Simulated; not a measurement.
# CuHo, r2SCAN: a self-consistent calculation at fixed positions

Program: an electronic-structure code (development build), plane waves with its own PAW datasets. The cell is a known structure type with other elements put in, at an estimated volume. It was generated, and needn't be a real material.

## Input

Lengths are in Å, energies in eV and positions fractional. Keys for the starting density, mixing and convergence are left out.

```yaml
crystal:
  lattice:
    - [3.405454, 0.0, 0.0]
    - [0.0, 3.405454, 0.0]
    - [0.0, 0.0, 3.405454]
  atoms:
    - { symbol: Cu, position: [0.0, 0.0, 0.0] }
    - { symbol: Ho, position: [0.5, 0.5, 0.5] }
kpoints:
  mp_grid: { grid: [5, 5, 5], shift: [0.0, 0.0, 0.0] }
magnetization:
  spin_polarized: false
scf:
  occupations: { method: fermi_dirac, width: 0.0615 }
  lower_state_search: standard
hamiltonian:
  pseudopotentials: { kind: paw }
  xc: r2scan
basis:
  ecutwfc: 500
```

## Result

- Free energy: -17959.5062 eV per cell, -8979.7531 eV per atom (its zero depends on the PAW datasets)
- Energy extrapolated to zero smearing: -17959.4165 eV per cell
- Valence electrons: 40
- k-points at the start of the run: 63 (the crystal's symmetry wasn't imposed)
- Spin: not polarised

Electrons near each atom are the smooth valence density's integral over a sphere (radii in Å: Cu 1.40, Ho 1.40). The spheres may overlap, only waves up to 11 Å⁻¹ are summed, and the values aren't ionic charges.

| Atom | Electrons |
|---|---|
| Cu 1 | 18.55 |
| Ho 2 | 18.89 |

Long-wave Fourier components of the smooth valence density, as its integral over the cell times exp(-iG·r), in electrons:

| h k l | d, Å | Re | Im |
|---|---|---|---|
| 0 0 1 | 3.405 | 0.77 | 0.00 |
| 0 1 0 | 3.405 | 0.77 | 0.00 |
| 1 0 0 | 3.405 | 0.77 | 0.00 |
| 0 1 1 | 2.408 | 24.3 | 0.00 |
| 0 1 -1 | 2.408 | 24.3 | 0.00 |
| 1 0 1 | 2.408 | 24.3 | 0.00 |
| 1 0 -1 | 2.408 | 24.3 | 0.00 |
| 1 1 0 | 2.408 | 24.3 | 0.00 |
| 1 -1 0 | 2.408 | 24.3 | 0.00 |
| 1 1 1 | 1.966 | 1.88 | 0.00 |
| 1 1 -1 | 1.966 | 1.88 | 0.00 |
| 1 -1 1 | 1.966 | 1.88 | 0.00 |
| 1 -1 -1 | 1.966 | 1.88 | 0.00 |
| 0 0 2 | 1.703 | 17.4 | 0.00 |

This state isn't known to be the ground state.
